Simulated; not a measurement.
# BaCrO3, Hartree-Fock: a self-consistent calculation at fixed positions

Program: an electronic-structure code (development build), plane waves with its own PAW datasets. The cell is a known structure type with other elements put in, at an estimated volume. It was generated, and needn't be a real material.

## Input

Lengths are in Å, energies in eV and positions fractional. Keys for the starting density, mixing and convergence are left out.

```yaml
crystal:
  lattice:
    - [3.92948064, 0.0, 0.0]
    - [0.0, 3.92948064, 0.0]
    - [0.0, 0.0, 3.92948064]
  atoms:
    - { symbol: Ba, position: [0.0, 0.0, 0.0], spin: 0.0 }
    - { symbol: Cr, position: [0.5, 0.5, 0.5], spin: 3.0 }
    - { symbol: O, position: [0.5, 0.5, 0.0], spin: 0.0 }
    - { symbol: O, position: [0.0, 0.5, 0.5], spin: 0.0 }
    - { symbol: O, position: [0.5, 0.0, 0.5], spin: 0.0 }
kpoints:
  mp_grid: { grid: [5, 5, 5], shift: [0, 0, 0] }
magnetization:
  spin_polarized: true
scf:
  occupations: { method: fermi_dirac, width: 0.0579 }
hamiltonian:
  pseudopotentials: { kind: paw }
  xc: hf
basis:
  ecutwfc: 420
```

## Result

- Free energy: -10914.1085 eV per cell, -2182.8217 eV per atom (its zero depends on the PAW datasets)
- Energy extrapolated to zero smearing: -10914.1085 eV per cell
- Valence electrons: 42
- k-points at the start of the run: 10
- Spin: collinear
- Total spin moment of the cell: about 2.0 μB

Electrons near each atom are the smooth valence density's integral over a sphere (radii in Å: Ba 1.40, Cr 1.40, O 0.95). The spheres may overlap, only waves up to 11 Å⁻¹ are summed, and the values aren't ionic charges. The spin moments are the program's own, from other spheres that don't overlap.

| Atom | Electrons | Spin moment, μB |
|---|---|---|
| Ba 1 | 7.40 | -0.02 |
| Cr 2 | 14.04 | 2.54 |
| O 3 | 5.64 | -0.82 |
| O 4 | 5.92 | 0.01 |
| O 5 | 5.92 | 0.01 |

Long-wave Fourier components of the smooth valence density, as the integral over the cell of the density times exp(-iG·r), in electrons:

| h k l | d, Å | Re | Im |
|---|---|---|---|
| 0 0 1 | 3.929 | -11.2 | 0.00 |
| 0 1 0 | 3.929 | -10.4 | 0.00 |
| 1 0 0 | 3.929 | -10.4 | 0.00 |
| 0 1 1 | 2.779 | 7.41 | 0.00 |
| 0 1 -1 | 2.779 | 7.41 | 0.00 |
| 1 0 1 | 2.779 | 7.41 | 0.00 |
| 1 0 -1 | 2.779 | 7.41 | 0.00 |
| 1 1 0 | 2.779 | 6.80 | 0.00 |
| 1 -1 0 | 2.779 | 7.10 | 0.00 |
| 1 1 1 | 2.269 | 4.97 | 0.00 |
| 1 1 -1 | 2.269 | 4.97 | 0.00 |
| 1 -1 1 | 2.269 | 5.25 | 0.00 |
| 1 -1 -1 | 2.269 | 5.25 | 0.00 |
| 0 0 2 | 1.965 | 16.1 | 0.00 |

This state isn't known to be the ground state. A hybrid can settle in a wrong state on a partly filled d or f shell, so these values are doubtful.
